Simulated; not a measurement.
# Sn4Se16Sc6Na2, PBE: a self-consistent calculation at fixed positions

Program: an electronic-structure code (development build), plane waves with its own PAW datasets. The cell is a crystal's, with a point defect. It was generated, and needn't be a real material.

## Input

Lengths are in Å, energies in eV and positions fractional. Keys for the starting density, mixing and convergence are left out.

```yaml
crystal:
  lattice:
    - [8.055512, 0.096675, 0.01567]
    - [-3.944033, 6.992206, 0.036512]
    - [0.025258, 0.082542, 13.188793]
  atoms:
    - { symbol: Sn, position: [0.329698, 0.667338, 0.38231] }
    - { symbol: Se, position: [0.327801, 0.670943, 0.883584] }
    - { symbol: Se, position: [0.664303, 0.330797, 0.117372] }
    - { symbol: Se, position: [0.664028, 0.332057, 0.61674] }
    - { symbol: Se, position: [0.64993, 0.830155, 0.117318] }
    - { symbol: Se, position: [0.654057, 0.829479, 0.61889] }
    - { symbol: Se, position: [0.178925, 0.830989, 0.118074] }
    - { symbol: Se, position: [0.175756, 0.826422, 0.618526] }
    - { symbol: Se, position: [0.175023, 0.351759, 0.119543] }
    - { symbol: Se, position: [0.177287, 0.350983, 0.618426] }
    - { symbol: Se, position: [0.823749, 0.652473, 0.38238] }
    - { symbol: Se, position: [0.829857, 0.652513, 0.882916] }
    - { symbol: Se, position: [0.825617, 0.172836, 0.382213] }
    - { symbol: Se, position: [0.823713, 0.175099, 0.881177] }
    - { symbol: Se, position: [0.352038, 0.172858, 0.378692] }
    - { symbol: Se, position: [0.348061, 0.181505, 0.878277] }
    - { symbol: Sn, position: [0.339968, 0.666188, 0.195524] }
    - { symbol: Sn, position: [0.330015, 0.66747, 0.692784] }
    - { symbol: Sn, position: [0.672965, 0.333311, 0.308036] }
    - { symbol: Se, position: [0.674776, 0.338368, 0.804182] }
    - { symbol: Sc, position: [0.490484, 0.993988, 0.004464] }
    - { symbol: Sc, position: [0.507449, 0.005929, 0.499641] }
    - { symbol: Sc, position: [0.005149, 0.495891, 9.1e-05] }
    - { symbol: Sc, position: [0.0006, 0.496319, 0.498333] }
    - { symbol: Sc, position: [0.498466, 0.497478, 0.998807] }
    - { symbol: Sc, position: [0.497554, 0.501476, 0.50103] }
    - { symbol: Na, position: [0.992831, 0.994197, 0.245766] }
    - { symbol: Na, position: [0.997187, 0.998424, 0.750352] }
kpoints:
  mp_grid: { grid: [3, 3, 2], shift: [0.0, 0.5, 0.0] }
magnetization:
  spin_polarized: false
scf:
  occupations: { method: fermi_dirac }
  lower_state_search: "off"
hamiltonian:
  pseudopotentials: { kind: paw }
  xc: pbe
basis:
  ecutwfc: 420
```

## Result

- Free energy: -127413.6215 eV per cell, -4550.4865 eV per atom (its zero depends on the PAW datasets)
- Energy extrapolated to zero smearing: -127413.4438 eV per cell
- Valence electrons: 396
- k-points at the start of the run: 10
- Spin: not polarised

Electrons near each atom are the smooth valence density's integral over a sphere (radii in Å: Sn 1.40, Se 1.40, Sc 1.40, Na 1.40). The spheres may overlap, only waves up to 11 Å⁻¹ are summed, and the values aren't ionic charges.

| Atom | Electrons |
|---|---|
| Sn 1 | 12.60 |
| Se 2 | 15.14 |
| Se 3 | 15.12 |
| Se 4 | 15.10 |
| Se 5 | 15.17 |
| Se 6 | 15.11 |
| Se 7 | 15.14 |
| Se 8 | 15.17 |
| Se 9 | 15.15 |
| Se 10 | 15.14 |
| Se 11 | 15.11 |
| Se 12 | 15.03 |
| Se 13 | 15.19 |
| Se 14 | 15.05 |
| Se 15 | 15.11 |
| Se 16 | 15.00 |
| Sn 17 | 12.63 |
| Sn 18 | 12.54 |
| Sn 19 | 12.54 |
| Se 20 | 15.02 |
| Sc 21 | 9.45 |
| Sc 22 | 9.50 |
| Sc 23 | 9.43 |
| Sc 24 | 9.48 |
| Sc 25 | 9.39 |
| Sc 26 | 9.48 |
| Na 27 | 8.22 |
| Na 28 | 8.23 |

Long-wave Fourier components of the smooth valence density, as its integral over the cell times exp(-iG·r), in electrons:

| h k l | d, Å | Re | Im |
|---|---|---|---|
| 0 0 1 | 13.188 | 1.92 | 3.08 |
| 1 0 0 | 7.064 | -37.0 | 3.51 |
| 0 1 0 | 7.039 | -36.3 | -4.08 |
| 1 -1 0 | 6.920 | -39.0 | -2.68 |
| 0 0 2 | 6.594 | 21.0 | -1.36 |
| 1 0 1 | 6.251 | -0.92 | -2.64 |
| 0 1 1 | 6.242 | -0.18 | -1.58 |
| 1 0 -1 | 6.202 | -0.27 | -2.24 |
| 0 1 -1 | 6.178 | -1.67 | 4.30 |
| 1 -1 -1 | 6.135 | -2.65 | 2.31 |
| 1 -1 1 | 6.120 | 0.54 | -0.84 |
| 1 0 2 | 4.843 | -49.5 | 1.06 |
| 0 1 2 | 4.842 | 16.5 | 0.23 |
| 1 0 -2 | 4.798 | 17.7 | -4.43 |

This state isn't known to be the ground state.
